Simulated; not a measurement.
# O6YNbBa2, a composed functional: a self-consistent calculation at fixed positions

Program: an electronic-structure code (development build), plane waves with its own PAW datasets. The cell is a known structure type with other elements put in, then strained and with its atoms displaced. It was generated, and needn't be a real material.

## Input

Lengths are in Å, energies in eV and positions fractional. Keys for the starting density, mixing and convergence are left out.

```yaml
crystal:
  lattice:
    - [3.076721, 3.06639, 4.335224]
    - [3.078092, -3.040487, 4.315913]
    - [3.085462, 3.039109, -4.307714]
  atoms:
    - { symbol: O, position: [0.284855, 0.959524, 0.2031] }
    - { symbol: O, position: [0.243225, 0.511315, 0.796706] }
    - { symbol: O, position: [0.671494, 0.042194, 0.821702] }
    - { symbol: O, position: [0.77413, 0.439959, 0.149486] }
    - { symbol: "Y", position: [0.035903, 0.495537, 0.478202] }
    - { symbol: O, position: [0.318843, 0.525123, 0.293593] }
    - { symbol: O, position: [0.706387, 0.452439, 0.744661] }
    - { symbol: Nb, position: [0.490356, 0.516471, 0.990441] }
    - { symbol: Ba, position: [0.7623, 0.985408, 0.22114] }
    - { symbol: Ba, position: [0.242852, 0.981082, 0.753164] }
kpoints:
  mp_grid: { grid: [4, 4, 4], shift: [0.5, 0.5, 0.5] }
magnetization:
  spin_polarized: false
scf:
  occupations: { method: methfessel_paxton, width: 0.0417 }
  lower_state_search: "off"
hamiltonian:
  pseudopotentials: { kind: paw }
  xc: { exchange: { rpbe: 0.43, rpw86: 0.57 }, correlation: lyp }
basis:
  ecutwfc: 420
```

## Result

- Free energy: -23858.3200 eV per cell, -2385.8320 eV per atom (its zero depends on the PAW datasets)
- Energy extrapolated to zero smearing: -23858.3200 eV per cell
- Valence electrons: 80
- k-points at the start of the run: 32
- Spin: not polarised

Electrons near each atom are the smooth valence density's integral over a sphere (radii in Å: O 0.95, Y 1.40, Nb 1.40, Ba 1.40). The spheres may overlap, only waves up to 11 Å⁻¹ are summed, and the values aren't ionic charges.

| Atom | Electrons |
|---|---|
| O 1 | 5.75 |
| O 2 | 5.76 |
| O 3 | 5.67 |
| O 4 | 5.72 |
| Y 5 | 8.86 |
| O 6 | 5.73 |
| O 7 | 5.83 |
| Nb 8 | 12.53 |
| Ba 9 | 7.36 |
| Ba 10 | 7.38 |

Long-wave Fourier components of the smooth valence density, as the integral over the cell of the density times exp(-iG·r), in electrons:

| h k l | d, Å | Re | Im |
|---|---|---|---|
| 1 1 0 | 5.019 | 9.38 | 1.21 |
| 0 0 1 | 5.017 | 10.5 | 0.35 |
| 1 0 0 | 5.002 | -7.86 | -2.63 |
| 0 1 -1 | 4.973 | -2.41 | 0.56 |
| 0 1 0 | 4.339 | -15.3 | -0.48 |
| 1 0 1 | 4.337 | -14.8 | 2.71 |
| 1 1 -1 | 4.321 | 14.4 | -3.18 |
| 1 1 1 | 3.082 | 9.63 | -2.49 |
| 2 1 0 | 3.068 | -12.0 | -0.76 |
| 1 0 -1 | 3.068 | -10.6 | 6.27 |
| 1 2 -1 | 3.055 | -11.7 | 4.68 |
| 0 1 -2 | 3.054 | -11.1 | 3.51 |
| 1 -1 1 | 3.053 | 9.38 | -2.04 |
| 0 1 1 | 2.624 | 2.16 | -1.11 |

This state isn't known to be the ground state.
